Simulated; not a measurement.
# Cu2O2, PBE +U: a self-consistent calculation at fixed positions

Program: an electronic-structure code (development build), plane waves with its own PAW datasets. The cell is a known structure type with other elements put in, at an estimated volume. It was generated, and needn't be a real material.

## Input

Lengths are in Å, energies in eV and positions fractional. Keys for the starting density, mixing and convergence are left out.

```yaml
crystal:
  lattice:
    - [4.250415, 2.1252075, 2.1252075]
    - [2.1252075, 4.250415, 2.1252075]
    - [2.1252075, 2.1252075, 4.250415]
  atoms:
    - { symbol: Cu, position: [0.0, 0.0, 0.0], spin: 1.0 }
    - { symbol: Cu, position: [0.5, 0.5, 0.5], spin: 1.0 }
    - { symbol: O, position: [0.25, 0.25, 0.25] }
    - { symbol: O, position: [0.75, 0.75, 0.75] }
kpoints:
  mp_grid: { grid: [7, 7, 7], shift: [0.0, 0.0, 0.0] }
magnetization:
  spin_polarized: true
scf:
  occupations: { method: fermi_dirac }
hamiltonian:
  pseudopotentials: { kind: paw }
  xc: pbe
  hubbard:
    projectors: all-electron-ortho-atomic
    sites: [{ species: Cu, l: d, u_eff: 4.79 }]
basis:
  ecutwfc: 420
```

## Result

- Free energy: -14379.7781 eV per cell, -3594.9445 eV per atom (its zero depends on the PAW datasets)
- Energy extrapolated to zero smearing: -14379.7374 eV per cell
- Valence electrons: 50
- k-points at the start of the run: 44
- Spin: collinear
- Total spin moment of the cell: about 1.3 μB

Electrons near each atom are the smooth valence density's integral over a sphere (radii in Å: Cu 1.40, O 0.95). The spheres may overlap, only waves up to 11 Å⁻¹ are summed, and the values aren't ionic charges. The spin moments are the program's own, from other spheres that don't overlap.

| Atom | Electrons | Spin moment, μB |
|---|---|---|
| Cu 1 | 18.60 | 0.36 |
| Cu 2 | 18.60 | 0.36 |
| O 3 | 5.57 | 0.28 |
| O 4 | 5.57 | 0.28 |

Long-wave Fourier components of the smooth valence density, as its integral over the cell times exp(-iG·r), in electrons:

| h k l | d, Å | Re | Im |
|---|---|---|---|
| 2 2 2 | 2.454 | 18.7 | 0.00 |
| 0 1 1 | 2.454 | 18.7 | 0.00 |
| 1 0 1 | 2.454 | 18.7 | 0.00 |
| 1 1 0 | 2.454 | 18.7 | 0.00 |
| 1 2 1 | 2.125 | 30.4 | 0.00 |
| 2 1 1 | 2.125 | 30.4 | 0.00 |
| 1 1 2 | 2.125 | 30.4 | 0.00 |
| 3 3 2 | 1.503 | 20.9 | 0.00 |
| 0 1 -1 | 1.503 | 20.9 | 0.00 |
| 1 0 -1 | 1.503 | 20.9 | 0.00 |
| 1 -1 0 | 1.503 | 20.9 | 0.00 |
| 2 3 3 | 1.503 | 20.9 | 0.00 |
| 3 2 3 | 1.503 | 20.9 | 0.00 |
| 3 2 1 | 1.282 | 11.6 | 0.00 |

This state isn't known to be the ground state.
